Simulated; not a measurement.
# Ge2Au2Sr, PBE: a self-consistent calculation at fixed positions

Program: an electronic-structure code (development build), plane waves with its own PAW datasets. The cell is a known structure type with other elements put in, then strained and with its atoms displaced. It was generated, and needn't be a real material.

## Input

Lengths are in Å, energies in eV and positions fractional. Keys for the starting density, mixing and convergence are left out.

```yaml
crystal:
  lattice:
    - [-0.003611, 4.523317, 0.04564]
    - [4.580082, -0.003611, 0.039317]
    - [2.240304, 2.204214, -5.395716]
  atoms:
    - { symbol: Ge, position: [0.413202, 0.378623, 0.215034] }
    - { symbol: Ge, position: [0.632372, 0.615111, 0.774356] }
    - { symbol: Au, position: [0.788827, 0.269056, 0.481048] }
    - { symbol: Au, position: [0.260168, 0.753433, 0.490631] }
    - { symbol: Sr, position: [0.987433, 0.043646, 0.96582] }
kpoints:
  mp_grid: { grid: [4, 4, 4], shift: [0.0, 0.0, 0.5] }
magnetization:
  spin_polarized: false
scf:
  occupations: { method: fermi_dirac }
  lower_state_search: "off"
hamiltonian:
  pseudopotentials: { kind: paw }
  xc: pbe
basis:
  ecutwfc: 420
```

## Result

- Free energy: -38434.9501 eV per cell, -7686.9900 eV per atom (its zero depends on the PAW datasets)
- Energy extrapolated to zero smearing: -38434.9114 eV per cell
- Valence electrons: 76
- k-points at the start of the run: 32
- Spin: not polarised

Electrons near each atom are the smooth valence density's integral over a sphere (radii in Å: Ge 1.40, Au 1.40, Sr 1.40). The spheres may overlap, only waves up to 11 Å⁻¹ are summed, and the values aren't ionic charges.

| Atom | Electrons |
|---|---|
| Ge 1 | 12.96 |
| Ge 2 | 12.93 |
| Au 3 | 17.82 |
| Au 4 | 17.81 |
| Sr 5 | 8.04 |

Long-wave Fourier components of the smooth valence density, as its integral over the cell times exp(-iG·r), in electrons:

| h k l | d, Å | Re | Im |
|---|---|---|---|
| 0 0 1 | 5.437 | -20.5 | -1.13 |
| 0 1 0 | 4.247 | -12.0 | -1.97 |
| 1 0 0 | 4.206 | -8.36 | 2.62 |
| 0 1 1 | 4.194 | -11.2 | -1.34 |
| 1 0 1 | 4.146 | -12.9 | 3.85 |
| 1 -1 0 | 3.221 | -0.34 | 0.55 |
| 1 1 1 | 3.215 | 0.45 | 1.64 |
| 0 1 -1 | 2.866 | 15.5 | -2.47 |
| 1 0 -1 | 2.857 | 10.5 | -1.51 |
| 0 1 2 | 2.818 | 12.5 | 1.38 |
| 1 0 2 | 2.801 | 13.3 | 1.38 |
| 1 1 0 | 2.800 | 27.9 | -5.98 |
| 1 -1 -1 | 2.774 | 29.8 | -4.01 |
| 1 -1 1 | 2.768 | 27.6 | 2.04 |

This state isn't known to be the ground state.
